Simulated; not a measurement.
# BRh3Rb, r2SCAN +U: a self-consistent calculation at fixed positions

Program: an electronic-structure code (development build), plane waves with its own PAW datasets. The cell is a known structure type with other elements put in, at an estimated volume. It was generated, and needn't be a real material.

## Input

Lengths are in Å, energies in eV and positions fractional. Keys for the starting density, mixing and convergence are left out.

```yaml
crystal:
  lattice:
    - [4.528336, 0.0, 0.0]
    - [0.0, 4.528336, 0.0]
    - [0.0, 0.0, 4.528336]
  atoms:
    - { symbol: B, position: [0.5, 0.5, 0.5] }
    - { symbol: Rh, position: [0.0, 0.5, 0.5] }
    - { symbol: Rh, position: [0.5, 0.0, 0.5] }
    - { symbol: Rh, position: [0.5, 0.5, 0.0] }
    - { symbol: Rb, position: [0.0, 0.0, 0.0] }
kpoints:
  mp_grid: { grid: [4, 4, 4], shift: [0.0, 0.0, 0.0] }
magnetization:
  spin_polarized: false
scf:
  occupations: { method: fermi_dirac }
  lower_state_search: "off"
hamiltonian:
  pseudopotentials: { kind: paw }
  xc: r2scan
  hubbard:
    projectors: all-electron-ortho-atomic
    sites: [{ species: Rh, l: d, u: 1.93, j: 0.85 }]
basis:
  ecutwfc: 500
```

## Result

- Free energy: -22675.2773 eV per cell, -4535.0555 eV per atom (its zero depends on the PAW datasets)
- Energy extrapolated to zero smearing: -22675.1668 eV per cell
- Valence electrons: 63
- k-points at the start of the run: 10
- Spin: not polarised

Electrons near each atom are the smooth valence density's integral over a sphere (radii in Å: B 1.15, Rh 1.40, Rb 1.40). The spheres may overlap, only waves up to 11 Å⁻¹ are summed, and the values aren't ionic charges.

| Atom | Electrons |
|---|---|
| B 1 | 2.75 |
| Rh 2 | 16.06 |
| Rh 3 | 16.06 |
| Rh 4 | 16.06 |
| Rb 5 | 7.59 |

Eigenvalues of the Hubbard occupation matrices (for one spin):

- Rh 2 4d: 0.78 0.78 0.83 0.85 0.98
- Rh 3 4d: 0.78 0.78 0.83 0.85 0.98
- Rh 4 4d: 0.78 0.78 0.83 0.85 0.98

Long-wave Fourier components of the smooth valence density, as its integral over the cell times exp(-iG·r), in electrons:

| h k l | d, Å | Re | Im |
|---|---|---|---|
| 0 0 1 | 4.528 | -9.63 | 0.00 |
| 0 1 0 | 4.528 | -9.63 | 0.00 |
| 1 0 0 | 4.528 | -9.63 | 0.00 |
| 0 1 1 | 3.202 | -5.36 | 0.00 |
| 0 1 -1 | 3.202 | -5.36 | 0.00 |
| 1 0 1 | 3.202 | -5.36 | 0.00 |
| 1 0 -1 | 3.202 | -5.36 | 0.00 |
| 1 1 0 | 3.202 | -5.36 | 0.00 |
| 1 -1 0 | 3.202 | -5.36 | 0.00 |
| 1 1 1 | 2.614 | 30.7 | 0.00 |
| 1 1 -1 | 2.614 | 30.7 | 0.00 |
| 1 -1 1 | 2.614 | 30.7 | 0.00 |
| 1 -1 -1 | 2.614 | 30.7 | 0.00 |
| 0 0 2 | 2.264 | 27.1 | 0.00 |

This state isn't known to be the ground state.
